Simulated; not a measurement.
# FeF6Rb2K, r2SCAN: a self-consistent calculation at fixed positions

Program: an electronic-structure code (development build), plane waves with its own PAW datasets. The cell is strained, with displaced atoms. It was generated, and needn't be a real material.

## Input

Lengths are in Å, energies in eV and positions fractional. Keys for the starting density, mixing and convergence are left out.

```yaml
crystal:
  lattice:
    - [0.086424, 4.56444, 4.552351]
    - [4.554797, 0.043018, 4.595757]
    - [4.497466, 4.550515, 0.100349]
  atoms:
    - { symbol: Fe, position: [0.996562, 0.007052, 0.989204] }
    - { symbol: F, position: [0.794428, 0.212246, 0.22396] }
    - { symbol: F, position: [0.215141, 0.793459, 0.212445] }
    - { symbol: F, position: [0.212569, 0.781927, 0.786129] }
    - { symbol: F, position: [0.784276, 0.215337, 0.787737] }
    - { symbol: F, position: [0.216045, 0.209481, 0.779445] }
    - { symbol: F, position: [0.775471, 0.787318, 0.22097] }
    - { symbol: Rb, position: [0.249546, 0.240328, 0.253903] }
    - { symbol: Rb, position: [0.740451, 0.74877, 0.759932] }
    - { symbol: K, position: [0.510041, 0.504771, 0.489914] }
kpoints:
  mp_grid: { grid: [4, 4, 4], shift: [0.0, 0.5, 0.5] }
magnetization:
  spin_polarized: false
scf:
  occupations: { method: fermi_dirac }
  lower_state_search: "off"
hamiltonian:
  pseudopotentials: { kind: paw }
  xc: r2scan
basis:
  ecutwfc: 500
```

## Result

- Free energy: -17452.3258 eV per cell, -1745.2326 eV per atom (its zero depends on the PAW datasets)
- Energy extrapolated to zero smearing: -17452.1914 eV per cell
- Valence electrons: 85
- k-points at the start of the run: 32
- Spin: not polarised

Electrons near each atom are the smooth valence density's integral over a sphere (radii in Å: Fe 1.40, F 0.96, Rb 1.40, K 1.40). The spheres may overlap, only waves up to 11 Å⁻¹ are summed, and the values aren't ionic charges.

| Atom | Electrons |
|---|---|
| Fe 1 | 16.17 |
| F 2 | 6.70 |
| F 3 | 6.70 |
| F 4 | 6.71 |
| F 5 | 6.72 |
| F 6 | 6.71 |
| F 7 | 6.70 |
| Rb 8 | 7.44 |
| Rb 9 | 7.43 |
| K 10 | 7.89 |

Long-wave Fourier components of the smooth valence density, as its integral over the cell times exp(-iG·r), in electrons:

| h k l | d, Å | Re | Im |
|---|---|---|---|
| 1 1 1 | 5.301 | 14.5 | 0.77 |
| 0 1 0 | 5.234 | 16.3 | -0.35 |
| 1 0 0 | 5.167 | 15.0 | 0.72 |
| 0 0 1 | 5.146 | 15.0 | 0.33 |
| 1 0 1 | 4.536 | 21.8 | 0.95 |
| 1 1 0 | 4.522 | 21.7 | -2.53 |
| 0 1 1 | 4.481 | 21.6 | 0.55 |
| 1 2 1 | 3.235 | 16.8 | -0.69 |
| 2 1 1 | 3.222 | 16.6 | -0.28 |
| 1 1 2 | 3.198 | 16.2 | 2.68 |
| 0 1 -1 | 3.183 | 16.6 | -0.36 |
| 1 -1 0 | 3.178 | 16.8 | 0.86 |
| 1 0 -1 | 3.133 | 16.0 | -0.90 |
| 2 2 1 | 2.760 | 2.65 | 0.18 |

This state isn't known to be the ground state.
